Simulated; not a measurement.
# Ag4Rb4O4, PBE: a self-consistent calculation at fixed positions

Program: an electronic-structure code (development build), plane waves with its own PAW datasets. The cell is a known structure type with other elements put in, then strained and with its atoms displaced. It was generated, and needn't be a real material.

## Input

Lengths are in Å, energies in eV and positions fractional. Keys for the starting density, mixing and convergence are left out.

```yaml
crystal:
  lattice:
    - [-0.025726, 0.001095, 5.970321]
    - [4.909919, -4.962505, 2.96289]
    - [4.925334, 4.952194, -3.005612]
  atoms:
    - { symbol: Ag, position: [0.104724, 0.49663, 0.202072] }
    - { symbol: Ag, position: [0.385235, 0.218367, 0.500585] }
    - { symbol: Ag, position: [0.383034, 0.493622, 0.775358] }
    - { symbol: Ag, position: [0.101466, 0.777785, 0.498681] }
    - { symbol: Rb, position: [0.749005, 0.199626, 0.191148] }
    - { symbol: Rb, position: [0.074265, 0.178884, 0.813097] }
    - { symbol: Rb, position: [0.743086, 0.816367, 0.816789] }
    - { symbol: Rb, position: [0.452401, 0.808336, 0.18983] }
    - { symbol: O, position: [0.228305, 0.790326, 0.777789] }
    - { symbol: O, position: [0.987831, 0.788362, 0.229487] }
    - { symbol: O, position: [0.251413, 0.219053, 0.22074] }
    - { symbol: O, position: [0.537448, 0.223038, 0.796778] }
kpoints:
  mp_grid: { grid: [4, 3, 3], shift: [0.5, 0.0, 0.0] }
magnetization:
  spin_polarized: false
scf:
  occupations: { method: fermi_dirac }
  lower_state_search: "off"
hamiltonian:
  pseudopotentials: { kind: paw }
  xc: pbe
basis:
  ecutwfc: 420
```

## Result

- Free energy: -45699.8495 eV per cell, -3808.3208 eV per atom (its zero depends on the PAW datasets)
- Energy extrapolated to zero smearing: -45699.8494 eV per cell
- Valence electrons: 136
- k-points at the start of the run: 18
- Spin: not polarised

Electrons near each atom are the smooth valence density's integral over a sphere (radii in Å: Ag 1.40, Rb 1.40, O 0.95). The spheres may overlap, only waves up to 11 Å⁻¹ are summed, and the values aren't ionic charges.

| Atom | Electrons |
|---|---|
| Ag 1 | 18.35 |
| Ag 2 | 18.34 |
| Ag 3 | 18.42 |
| Ag 4 | 18.56 |
| Rb 5 | 7.48 |
| Rb 6 | 7.49 |
| Rb 7 | 7.48 |
| Rb 8 | 7.48 |
| O 9 | 5.63 |
| O 10 | 5.66 |
| O 11 | 5.66 |
| O 12 | 5.65 |

Long-wave Fourier components of the smooth valence density, as the integral over the cell of the density times exp(-iG·r), in electrons:

| h k l | d, Å | Re | Im |
|---|---|---|---|
| 0 1 0 | 6.990 | -12.0 | -1.16 |
| 0 0 1 | 6.976 | -10.9 | 0.13 |
| 1 0 -1 | 5.123 | -1.31 | 40.8 |
| 1 0 0 | 5.115 | 1.80 | -42.6 |
| 1 1 -1 | 5.114 | 1.30 | -40.7 |
| 1 1 0 | 5.084 | -1.69 | 42.9 |
| 0 1 -1 | 4.958 | -9.10 | -1.38 |
| 0 1 1 | 4.918 | -8.49 | -0.77 |
| 1 -1 0 | 3.565 | 1.05 | -8.19 |
| 1 1 -2 | 3.560 | -2.24 | -7.29 |
| 1 -1 -1 | 3.560 | -2.33 | 6.75 |
| 1 0 -2 | 3.556 | 2.87 | 8.44 |
| 1 2 -1 | 3.551 | 0.62 | -8.64 |
| 1 0 1 | 3.548 | 1.26 | -6.68 |

This state isn't known to be the ground state.
